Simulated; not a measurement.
# ReNa2F6, r2SCAN: a self-consistent calculation at fixed positions

Program: an electronic-structure code (development build), plane waves with its own PAW datasets. The cell is a known structure type with other elements put in, then strained and with its atoms displaced. It was generated, and needn't be a real material.

## Input

Lengths are in Å, energies in eV and positions fractional. Keys for the starting density, mixing and convergence are left out.

```yaml
crystal:
  lattice:
    - [3.249394, 5.629477, -1.0e-05]
    - [-3.251224, 5.630533, -0.001363]
    - [0.001052, -0.000617, 5.059805]
  atoms:
    - { symbol: Re, position: [0.986821, 0.984225, 0.941876] }
    - { symbol: Na, position: [0.689643, 0.626729, 0.726193] }
    - { symbol: Na, position: [0.316882, 0.35936, 0.317591] }
    - { symbol: F, position: [0.310837, 0.792572, 0.249284] }
    - { symbol: F, position: [0.90409, 0.350577, 0.265962] }
    - { symbol: F, position: [0.832548, 0.878697, 0.214928] }
    - { symbol: F, position: [0.172817, 0.119133, 0.750477] }
    - { symbol: F, position: [0.190576, 0.698379, 0.769676] }
    - { symbol: F, position: [0.696441, 0.167256, 0.792708] }
kpoints:
  mp_grid: { grid: [3, 3, 4], shift: [0.0, 0.0, 0.5] }
magnetization:
  spin_polarized: false
scf:
  occupations: { method: fermi_dirac }
  lower_state_search: "off"
hamiltonian:
  pseudopotentials: { kind: paw }
  xc: r2scan
basis:
  ecutwfc: 500
```

## Result

- Free energy: -18716.6375 eV per cell, -2079.6264 eV per atom (its zero depends on the PAW datasets)
- Energy extrapolated to zero smearing: -18716.4521 eV per cell
- Valence electrons: 75
- k-points at the start of the run: 18
- Spin: not polarised

Electrons near each atom are the smooth valence density's integral over a sphere (radii in Å: Re 1.40, Na 1.40, F 0.96). The spheres may overlap, only waves up to 11 Å⁻¹ are summed, and the values aren't ionic charges.

| Atom | Electrons |
|---|---|
| Re 1 | 13.79 |
| Na 2 | 8.01 |
| Na 3 | 8.03 |
| F 4 | 6.63 |
| F 5 | 6.63 |
| F 6 | 6.69 |
| F 7 | 6.67 |
| F 8 | 6.75 |
| F 9 | 6.78 |

Long-wave Fourier components of the smooth valence density, as its integral over the cell times exp(-iG·r), in electrons:

| h k l | d, Å | Re | Im |
|---|---|---|---|
| 0 1 0 | 5.631 | 10.1 | 2.41 |
| 1 1 0 | 5.630 | 16.3 | 0.30 |
| 1 0 0 | 5.629 | 15.6 | -1.40 |
| 0 0 1 | 5.060 | 9.69 | 4.16 |
| 0 1 -1 | 3.764 | 15.3 | -2.65 |
| 1 1 -1 | 3.764 | 6.79 | -3.44 |
| 1 0 1 | 3.764 | 6.08 | 4.95 |
| 1 1 1 | 3.763 | 17.0 | 10.6 |
| 0 1 1 | 3.763 | 11.6 | 9.02 |
| 1 0 -1 | 3.763 | 14.8 | 3.12 |
| 1 2 0 | 3.251 | 12.2 | 12.3 |
| 1 -1 0 | 3.250 | 10.0 | 2.13 |
| 2 1 0 | 3.250 | 8.75 | -5.82 |
| 0 2 0 | 2.815 | -6.43 | 1.43 |

This state isn't known to be the ground state.
